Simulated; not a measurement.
# Ba2S6Ta2, r2SCAN: a self-consistent calculation at fixed positions

Program: an electronic-structure code (development build), plane waves with its own PAW datasets. The cell is strained, with displaced atoms. It was generated, and needn't be a real material.

## Input

Lengths are in Å, energies in eV and positions fractional. Keys for the starting density, mixing and convergence are left out.

```yaml
crystal:
  lattice:
    - [6.868808, -0.018085, -0.007834]
    - [-3.450067, 5.947034, -0.003995]
    - [-0.006573, -0.007665, 5.745917]
  atoms:
    - { symbol: Ba, position: [0.342451, 0.68727, 0.761027] }
    - { symbol: Ba, position: [0.672934, 0.32245, 0.2464] }
    - { symbol: S, position: [0.174366, 0.343004, 0.261913] }
    - { symbol: S, position: [0.826314, 0.170296, 0.768282] }
    - { symbol: S, position: [0.670386, 0.827995, 0.242442] }
    - { symbol: S, position: [0.823865, 0.652111, 0.748272] }
    - { symbol: S, position: [0.154024, 0.825157, 0.252941] }
    - { symbol: S, position: [0.34003, 0.170234, 0.73751] }
    - { symbol: Ta, position: [0.011677, 0.990697, 0.98981] }
    - { symbol: Ta, position: [0.996893, 0.999613, 0.492457] }
kpoints:
  mp_grid: { grid: [3, 3, 3], shift: [0.5, 0.5, 0.0] }
magnetization:
  spin_polarized: false
scf:
  occupations: { method: fermi_dirac, width: 0.0141 }
  lower_state_search: "off"
hamiltonian:
  pseudopotentials: { kind: paw }
  xc: r2scan
basis:
  ecutwfc: 500
```

## Result

- Free energy: -37269.7559 eV per cell, -3726.9756 eV per atom (its zero depends on the PAW datasets)
- Energy extrapolated to zero smearing: -37269.7559 eV per cell
- Valence electrons: 82
- k-points at the start of the run: 14
- Spin: not polarised

Electrons near each atom are the smooth valence density's integral over a sphere (radii in Å: Ba 1.40, S 1.32, Ta 1.40). The spheres may overlap, only waves up to 11 Å⁻¹ are summed, and the values aren't ionic charges.

| Atom | Electrons |
|---|---|
| Ba 1 | 7.29 |
| Ba 2 | 7.29 |
| S 3 | 5.45 |
| S 4 | 5.44 |
| S 5 | 5.51 |
| S 6 | 5.47 |
| S 7 | 5.56 |
| S 8 | 5.50 |
| Ta 9 | 11.33 |
| Ta 10 | 11.34 |

Long-wave Fourier components of the smooth valence density, as its integral over the cell times exp(-iG·r), in electrons:

| h k l | d, Å | Re | Im |
|---|---|---|---|
| 1 -1 0 | 5.960 | 17.6 | -1.50 |
| 0 1 0 | 5.938 | 19.0 | 0.80 |
| 1 0 0 | 5.932 | 18.4 | 0.33 |
| 0 0 1 | 5.746 | 0.54 | 0.14 |
| 1 -1 -1 | 4.138 | 0.77 | -0.07 |
| 1 -1 1 | 4.135 | -2.38 | -0.80 |
| 0 1 -1 | 4.135 | 2.36 | 0.42 |
| 1 0 -1 | 4.134 | -2.32 | 1.10 |
| 0 1 1 | 4.124 | -2.14 | 1.40 |
| 1 0 1 | 4.120 | 1.91 | -0.83 |
| 1 -2 0 | 3.438 | 16.6 | -1.59 |
| 2 -1 0 | 3.434 | 16.7 | -2.13 |
| 1 1 0 | 3.422 | 16.8 | -0.07 |
| 2 -2 0 | 2.980 | 2.76 | -1.46 |

This state isn't known to be the ground state.
